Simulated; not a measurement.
# Ge6Ru6Mg, PBE: a self-consistent calculation at fixed positions

Program: an electronic-structure code (development build), plane waves with its own PAW datasets. The cell is a known structure type with other elements put in, then strained and with its atoms displaced. It was generated, and needn't be a real material.

## Input

Lengths are in Å, energies in eV and positions fractional. Keys for the starting density, mixing and convergence are left out.

```yaml
crystal:
  lattice:
    - [5.366057, 0.02809, 0.023457]
    - [-2.658702, 4.49864, -0.018631]
    - [0.035825, -0.012173, 8.123773]
  atoms:
    - { symbol: Ge, position: [0.348537, 0.658887, 0.01759] }
    - { symbol: Ge, position: [0.676673, 0.342697, 0.99141] }
    - { symbol: Ru, position: [0.988852, 0.502544, 0.264108] }
    - { symbol: Ru, position: [0.489222, 0.011766, 0.241795] }
    - { symbol: Ru, position: [0.55245, 0.557508, 0.225841] }
    - { symbol: Ru, position: [0.489908, 0.001099, 0.752496] }
    - { symbol: Ru, position: [0.9886, 0.475756, 0.738033] }
    - { symbol: Ru, position: [0.513962, 0.495585, 0.74602] }
    - { symbol: Ge, position: [0.014921, 0.986067, 0.316373] }
    - { symbol: Ge, position: [0.003044, 0.013974, 0.645703] }
    - { symbol: Mg, position: [0.012513, 0.019216, 0.99677] }
    - { symbol: Ge, position: [0.347487, 0.669974, 0.488247] }
    - { symbol: Ge, position: [0.638892, 0.325381, 0.511692] }
kpoints:
  mp_grid: { grid: [4, 4, 3], shift: [0.0, 0.5, 0.5] }
magnetization:
  spin_polarized: false
scf:
  occupations: { method: fermi_dirac }
  lower_state_search: "off"
hamiltonian:
  pseudopotentials: { kind: paw }
  xc: pbe
basis:
  ecutwfc: 420
```

## Result

- Free energy: -62965.5692 eV per cell, -4843.5053 eV per atom (its zero depends on the PAW datasets)
- Energy extrapolated to zero smearing: -62965.3786 eV per cell
- Valence electrons: 190
- k-points at the start of the run: 24
- Spin: not polarised

Electrons near each atom are the smooth valence density's integral over a sphere (radii in Å: Ge 1.40, Ru 1.40, Mg 1.40). The spheres may overlap, only waves up to 11 Å⁻¹ are summed, and the values aren't ionic charges.

| Atom | Electrons |
|---|---|
| Ge 1 | 13.51 |
| Ge 2 | 13.45 |
| Ru 3 | 15.48 |
| Ru 4 | 15.55 |
| Ru 5 | 15.69 |
| Ru 6 | 15.46 |
| Ru 7 | 15.44 |
| Ru 8 | 15.52 |
| Ge 9 | 13.17 |
| Ge 10 | 12.97 |
| Mg 11 | 8.89 |
| Ge 12 | 13.21 |
| Ge 13 | 13.42 |

Long-wave Fourier components of the smooth valence density, as its integral over the cell times exp(-iG·r), in electrons:

| h k l | d, Å | Re | Im |
|---|---|---|---|
| 0 0 1 | 8.123 | -3.59 | -1.97 |
| 1 0 0 | 4.634 | -19.5 | 3.80 |
| 1 -1 0 | 4.591 | -13.8 | -4.31 |
| 0 1 0 | 4.513 | -16.6 | 0.29 |
| 0 0 2 | 4.062 | -29.5 | -8.21 |
| 1 0 1 | 4.035 | -6.39 | 0.33 |
| 1 0 -1 | 4.015 | -4.53 | 3.29 |
| 1 -1 1 | 4.012 | -1.46 | 0.70 |
| 1 -1 -1 | 3.981 | -0.74 | 2.54 |
| 0 1 -1 | 3.950 | -14.0 | 1.71 |
| 0 1 1 | 3.940 | 6.64 | -1.42 |
| 1 0 2 | 3.064 | -3.58 | -0.22 |
| 1 -1 2 | 3.056 | 3.83 | -0.35 |
| 1 0 -2 | 3.045 | -5.72 | -6.69 |

This state isn't known to be the ground state.
